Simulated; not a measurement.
# Ni2Ti2O6, PBE +U: a self-consistent calculation at fixed positions

Program: an electronic-structure code (development build), plane waves with its own PAW datasets. The cell matches entry 1010026 of the Crystallography Open Database, at 0.988 times its volume per atom.

## Input

Lengths are in Å, energies in eV and positions fractional. Keys for the starting density, mixing and convergence are left out.

```yaml
crystal:
  lattice:
    - [5.42777203, 0.0, 0.0]
    - [3.10314192, 4.45322303, 0.0]
    - [3.10314192, 1.61987623, 4.14815236]
  atoms:
    - { symbol: Ni, position: [0.353, 0.353, 0.353], spin: 2.0 }
    - { symbol: Ni, position: [0.647, 0.647, 0.647], spin: -2.0 }
    - { symbol: Ti, position: [0.142, 0.142, 0.142], spin: 1.0 }
    - { symbol: Ti, position: [0.858, 0.858, 0.858], spin: -1.0 }
    - { symbol: O, position: [0.555, 0.945, 0.25] }
    - { symbol: O, position: [0.25, 0.555, 0.945] }
    - { symbol: O, position: [0.945, 0.25, 0.555] }
    - { symbol: O, position: [0.445, 0.055, 0.75] }
    - { symbol: O, position: [0.75, 0.445, 0.055] }
    - { symbol: O, position: [0.055, 0.75, 0.445] }
kpoints:
  mp_grid: { grid: [4, 4, 4], shift: [0.5, 0.5, 0.5] }
magnetization:
  spin_polarized: true
scf:
  occupations: { method: fermi_dirac }
hamiltonian:
  pseudopotentials: { kind: paw }
  xc: pbe
  hubbard:
    projectors: all-electron-ortho-atomic
    sites:
      - { species: Ni, l: d, u_eff: 3.82 }
      - { species: Ti, l: d, u_eff: 2.98 }
basis:
  ecutwfc: 420
```

## Result

- Free energy: -20082.1868 eV per cell, -2008.2187 eV per atom (its zero depends on the PAW datasets)
- Energy extrapolated to zero smearing: -20082.1868 eV per cell
- Valence electrons: 96
- k-points at the start of the run: 12
- Spin: collinear
- Total spin moment of the cell: about 0.0 μB

Electrons near each atom are the smooth valence density's integral over a sphere (radii in Å: Ni 1.38, Ti 1.40, O 0.95). The spheres may overlap, only waves up to 11 Å⁻¹ are summed, and the values aren't ionic charges. The spin moments are the program's own, from other spheres that don't overlap.

| Atom | Electrons | Spin moment, μB |
|---|---|---|
| Ni 1 | 17.96 | 1.60 |
| Ni 2 | 17.96 | -1.60 |
| Ti 3 | 11.58 | -0.02 |
| Ti 4 | 11.58 | 0.02 |
| O 5 | 5.76 | 0.00 |
| O 6 | 5.76 | 0.00 |
| O 7 | 5.76 | 0.00 |
| O 8 | 5.76 | 0.00 |
| O 9 | 5.76 | 0.00 |
| O 10 | 5.76 | 0.00 |

Long-wave Fourier components of the smooth valence density, as its integral over the cell times exp(-iG·r), in electrons:

| h k l | d, Å | Re | Im |
|---|---|---|---|
| 1 1 1 | 4.588 | 12.6 | 0.00 |
| 0 0 1 | 4.148 | -7.35 | 0.00 |
| 0 1 0 | 4.148 | -7.35 | 0.00 |
| 1 0 0 | 4.148 | -7.35 | 0.00 |
| 0 1 1 | 3.677 | -14.6 | 0.00 |
| 1 0 1 | 3.677 | -14.6 | 0.00 |
| 1 1 0 | 3.677 | -14.6 | 0.00 |
| 2 1 1 | 2.699 | -30.9 | 0.00 |
| 1 1 2 | 2.699 | -30.9 | 0.00 |
| 1 2 1 | 2.699 | -30.9 | 0.00 |
| 0 1 -1 | 2.512 | 25.4 | 0.00 |
| 1 0 -1 | 2.512 | 25.4 | 0.00 |
| 1 -1 0 | 2.512 | 25.4 | 0.00 |
| 1 2 2 | 2.326 | -0.66 | 0.00 |

This state isn't known to be the ground state.
